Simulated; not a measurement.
# Au6Ho2, PBE: a self-consistent calculation at fixed positions

Program: an electronic-structure code (development build), plane waves with its own PAW datasets. The cell is a known structure type with other elements put in, then strained and with its atoms displaced. It was generated, and needn't be a real material.

## Input

Lengths are in Å, energies in eV and positions fractional. Keys for the starting density, mixing and convergence are left out.

```yaml
crystal:
  lattice:
    - [6.282489, 0.158231, 0.055931]
    - [0.132988, 5.105179, 0.076398]
    - [0.045728, 0.074317, 5.073444]
  atoms:
    - { symbol: Au, position: [0.019171, 0.552843, 0.248284] }
    - { symbol: Au, position: [0.513904, 0.979343, 0.576588] }
    - { symbol: Au, position: [0.263743, 0.069932, 0.206911] }
    - { symbol: Au, position: [0.742639, 0.092841, 0.134139] }
    - { symbol: Au, position: [0.708785, 0.507638, 0.808791] }
    - { symbol: Au, position: [0.300995, 0.474082, 0.809084] }
    - { symbol: Ho, position: [0.910726, 0.049125, 0.68728] }
    - { symbol: Ho, position: [0.435811, 0.50701, 0.349537] }
kpoints:
  mp_grid: { grid: [3, 4, 4], shift: [0.0, 0.5, 0.0] }
magnetization:
  spin_polarized: false
scf:
  occupations: { method: fermi_dirac }
  lower_state_search: "off"
hamiltonian:
  pseudopotentials: { kind: paw }
  xc: pbe
basis:
  ecutwfc: 420
```

## Result

- Free energy: -101530.5590 eV per cell, -12691.3199 eV per atom (its zero depends on the PAW datasets)
- Energy extrapolated to zero smearing: -101529.8444 eV per cell
- Valence electrons: 156
- k-points at the start of the run: 24
- Spin: not polarised

Electrons near each atom are the smooth valence density's integral over a sphere (radii in Å: Au 1.40, Ho 1.40). The spheres may overlap, only waves up to 11 Å⁻¹ are summed, and the values aren't ionic charges.

| Atom | Electrons |
|---|---|
| Au 1 | 17.80 |
| Au 2 | 18.10 |
| Au 3 | 17.99 |
| Au 4 | 18.01 |
| Au 5 | 18.02 |
| Au 6 | 18.01 |
| Ho 7 | 19.18 |
| Ho 8 | 19.36 |

Long-wave Fourier components of the smooth valence density, as its integral over the cell times exp(-iG·r), in electrons:

| h k l | d, Å | Re | Im |
|---|---|---|---|
| 1 0 0 | 6.276 | -13.3 | 2.37 |
| 0 1 0 | 5.099 | -4.04 | -14.7 |
| 0 0 1 | 5.071 | -4.63 | -4.15 |
| 1 1 0 | 4.059 | 8.66 | 15.5 |
| 1 0 1 | 3.977 | -6.12 | 2.68 |
| 1 0 -1 | 3.912 | 30.8 | 7.33 |
| 1 -1 0 | 3.862 | 4.18 | 16.2 |
| 0 1 1 | 3.649 | -8.83 | -7.85 |
| 0 1 -1 | 3.545 | -6.19 | -6.59 |
| 1 1 1 | 3.223 | 6.02 | 13.4 |
| 2 0 0 | 3.138 | -4.89 | 20.0 |
| 1 1 -1 | 3.118 | -1.94 | -12.1 |
| 1 -1 -1 | 3.090 | 10.7 | -21.0 |
| 1 -1 1 | 3.056 | -12.2 | 7.45 |

This state isn't known to be the ground state.
